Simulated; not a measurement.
# ZrInNi2, PBE: a self-consistent calculation at fixed positions

Program: an electronic-structure code (development build), plane waves with its own PAW datasets. The cell is a known structure type with other elements put in, then strained and with its atoms displaced. It was generated, and needn't be a real material.

## Input

Lengths are in Å, energies in eV and positions fractional. Keys for the starting density, mixing and convergence are left out.

```yaml
crystal:
  lattice:
    - [0.014942, 3.155843, 3.172604]
    - [3.166482, 0.025921, 3.161625]
    - [3.086791, 3.065172, 0.105612]
  atoms:
    - { symbol: Zr, position: [0.525058, 0.478579, 0.488762] }
    - { symbol: In, position: [0.001351, 0.016, 0.003903] }
    - { symbol: Ni, position: [0.30492, 0.260588, 0.203131] }
    - { symbol: Ni, position: [0.751753, 0.737947, 0.747296] }
kpoints:
  mp_grid: { grid: [5, 5, 5], shift: [0.5, 0.5, 0.0] }
magnetization:
  spin_polarized: false
scf:
  occupations: { method: fermi_dirac }
  lower_state_search: "off"
hamiltonian:
  pseudopotentials: { kind: paw }
  xc: pbe
basis:
  ecutwfc: 420
```

## Result

- Free energy: -21462.5435 eV per cell, -5365.6359 eV per atom (its zero depends on the PAW datasets)
- Energy extrapolated to zero smearing: -21462.5037 eV per cell
- Valence electrons: 61
- k-points at the start of the run: 63
- Spin: not polarised

Electrons near each atom are the smooth valence density's integral over a sphere (radii in Å: Zr 1.40, In 1.40, Ni 1.38). The spheres may overlap, only waves up to 11 Å⁻¹ are summed, and the values aren't ionic charges.

| Atom | Electrons |
|---|---|
| Zr 1 | 10.19 |
| In 2 | 11.82 |
| Ni 3 | 17.85 |
| Ni 4 | 17.84 |

Long-wave Fourier components of the smooth valence density, as the integral over the cell of the density times exp(-iG·r), in electrons:

| h k l | d, Å | Re | Im |
|---|---|---|---|
| 1 1 1 | 3.647 | 4.46 | -1.58 |
| 1 0 0 | 3.624 | -3.19 | 1.93 |
| 0 1 0 | 3.606 | -0.50 | -1.86 |
| 0 0 1 | 3.485 | 5.62 | -0.07 |
| 0 1 1 | 3.118 | -13.6 | -4.15 |
| 1 1 0 | 3.111 | -12.6 | 3.69 |
| 1 0 1 | 3.095 | -13.8 | -0.18 |
| 2 1 1 | 2.237 | 30.9 | -5.50 |
| 1 2 1 | 2.237 | 31.6 | -0.87 |
| 1 -1 0 | 2.221 | 31.3 | -4.72 |
| 1 1 2 | 2.173 | 30.9 | 2.67 |
| 1 0 -1 | 2.169 | 28.9 | -7.72 |
| 0 1 -1 | 2.154 | 30.3 | -3.44 |
| 2 2 1 | 1.908 | -5.15 | 0.14 |

This state isn't known to be the ground state. Spin polarisation was switched off, and a magnetic state may lie much lower.
